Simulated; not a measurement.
# Bi2Cl4Cu2S2, r2SCAN +U: a self-consistent calculation at fixed positions

Program: an electronic-structure code (development build), plane waves with its own PAW datasets. The cell matches entry 1537244 of the Crystallography Open Database, at 1.016 times its volume per atom.

## Input

Lengths are in Å, energies in eV and positions fractional. Keys for the starting density, mixing and convergence are left out.

```yaml
crystal:
  lattice:
    - [3.989897, 0.0, 0.0]
    - [1.994948, -6.426659, 0.0]
    - [0.0, 0.0, -8.642263]
  atoms:
    - { symbol: Bi, position: [0.2997, 0.4006, 0.75] }
    - { symbol: Bi, position: [0.7003, 0.5994, 0.25] }
    - { symbol: Cl, position: [0.35239, 0.29522, 0.43825] }
    - { symbol: Cl, position: [0.64761, 0.70478, 0.93825] }
    - { symbol: Cl, position: [0.64761, 0.70478, 0.56175] }
    - { symbol: Cl, position: [0.35239, 0.29522, 0.06175] }
    - { symbol: Cu, position: [0.0, 0.0, 0.5] }
    - { symbol: Cu, position: [0.0, 0.0, 0.0] }
    - { symbol: S, position: [0.93727, 0.12546, 0.75] }
    - { symbol: S, position: [0.06273, 0.87454, 0.25] }
kpoints:
  mp_grid: { grid: [5, 3, 2], shift: [0.5, 0.0, 0.0] }
magnetization:
  spin_polarized: false
scf:
  occupations: { method: fermi_dirac }
  lower_state_search: "off"
hamiltonian:
  pseudopotentials: { kind: paw }
  xc: r2scan
  hubbard:
    projectors: all-electron-ortho-atomic
    sites: [{ species: Cu, l: d, u_eff: 4.34 }]
basis:
  ecutwfc: 500
```

## Result

- Free energy: -44237.0306 eV per cell, -4423.7031 eV per atom (its zero depends on the PAW datasets)
- Energy extrapolated to zero smearing: -44237.0305 eV per cell
- Valence electrons: 108
- k-points at the start of the run: 16
- Spin: not polarised

Electrons near each atom are the smooth valence density's integral over a sphere (radii in Å: Bi 1.40, Cl 1.28, Cu 1.40, S 1.32). The spheres may overlap, only waves up to 11 Å⁻¹ are summed, and the values aren't ionic charges.

| Atom | Electrons |
|---|---|
| Bi 1 | 12.56 |
| Bi 2 | 12.56 |
| Cl 3 | 6.21 |
| Cl 4 | 6.21 |
| Cl 5 | 6.21 |
| Cl 6 | 6.21 |
| Cu 7 | 18.39 |
| Cu 8 | 18.39 |
| S 9 | 5.39 |
| S 10 | 5.39 |

Eigenvalues of the Hubbard occupation matrices (for one spin):

- Cu 7 3d: 0.98 0.99 0.99 1.00 1.00
- Cu 8 3d: 0.98 0.99 0.99 1.00 1.00

Long-wave Fourier components of the smooth valence density, as its integral over the cell times exp(-iG·r), in electrons:

| h k l | d, Å | Re | Im |
|---|---|---|---|
| 0 1 0 | 6.427 | 15.5 | 0.00 |
| 0 1 1 | 5.157 | 11.8 | 0.00 |
| 0 1 -1 | 5.157 | -11.8 | 0.00 |
| 0 0 2 | 4.321 | 18.6 | 0.00 |
| 1 1 0 | 3.811 | 21.7 | 0.00 |
| 1 0 0 | 3.811 | 21.7 | 0.00 |
| 0 1 2 | 3.586 | 37.9 | 0.00 |
| 0 1 -2 | 3.586 | 37.9 | 0.00 |
| 1 1 1 | 3.487 | -9.44 | 0.00 |
| 1 1 -1 | 3.487 | 9.44 | 0.00 |
| 1 0 1 | 3.487 | 9.44 | 0.00 |
| 1 0 -1 | 3.487 | -9.44 | 0.00 |
| 0 2 0 | 3.213 | 22.3 | 0.00 |
| 0 2 1 | 3.012 | -6.73 | 0.00 |

This state isn't known to be the ground state.
